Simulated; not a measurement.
# Pt2Si2Th, a composed functional: a self-consistent calculation at fixed positions

Program: an electronic-structure code (development build), plane waves with its own PAW datasets. The cell is a crystal's, with a point defect. It was generated, and needn't be a real material.

## Input

Lengths are in Å, energies in eV and positions fractional. Keys for the starting density, mixing and convergence are left out.

```yaml
crystal:
  lattice:
    - [0.016337, 4.148519, -0.028492]
    - [4.113549, 0.016337, -0.024993]
    - [2.093678, 2.115186, -4.936288]
  atoms:
    - { symbol: Pt, position: [0.370445, 0.369948, 0.244906] }
    - { symbol: Si, position: [0.625428, 0.627803, 0.749724] }
    - { symbol: Si, position: [0.746819, 0.266857, 0.498611] }
    - { symbol: Pt, position: [0.237426, 0.741177, 0.495774] }
    - { symbol: Th, position: [0.011394, 0.987151, 0.998893] }
kpoints:
  mp_grid: { grid: [5, 5, 4], shift: [0.0, 0.0, 0.5] }
magnetization:
  spin_polarized: false
scf:
  occupations: { method: fermi_dirac, width: 0.1021 }
  lower_state_search: "off"
hamiltonian:
  pseudopotentials: { kind: paw }
  xc: { exchange: rpbe, correlation: pbe }
basis:
  ecutwfc: 420
```

## Result

- Free energy: -39605.8805 eV per cell, -7921.1761 eV per atom (its zero depends on the PAW datasets)
- Energy extrapolated to zero smearing: -39605.8407 eV per cell
- Valence electrons: 56
- k-points at the start of the run: 50
- Spin: not polarised

Electrons near each atom are the smooth valence density's integral over a sphere (radii in Å: Pt 1.40, Si 1.40, Th 1.40). The spheres may overlap, only waves up to 11 Å⁻¹ are summed, and the values aren't ionic charges.

| Atom | Electrons |
|---|---|
| Pt 1 | 17.63 |
| Si 2 | 3.97 |
| Si 3 | 3.83 |
| Pt 4 | 17.57 |
| Th 5 | 8.61 |

Long-wave Fourier components of the smooth valence density, as its integral over the cell times exp(-iG·r), in electrons:

| h k l | d, Å | Re | Im |
|---|---|---|---|
| 0 0 1 | 4.909 | -9.13 | -12.6 |
| 1 0 1 | 3.840 | -6.69 | 18.2 |
| 0 1 1 | 3.810 | -4.15 | -3.35 |
| 1 0 0 | 3.803 | -3.55 | -19.8 |
| 0 1 0 | 3.778 | -5.40 | 3.48 |
| 1 1 1 | 2.932 | 3.63 | -0.62 |
| 1 -1 0 | 2.909 | 3.43 | -0.97 |
| 1 0 2 | 2.586 | 10.2 | -2.01 |
| 0 1 2 | 2.576 | 7.87 | 15.6 |
| 1 0 -1 | 2.553 | 8.88 | 2.26 |
| 0 1 -1 | 2.546 | 9.73 | -14.4 |
| 1 1 2 | 2.538 | 13.1 | -6.72 |
| 1 -1 1 | 2.504 | 12.1 | -8.21 |
| 1 -1 -1 | 2.502 | 12.1 | 8.06 |

This state isn't known to be the ground state.
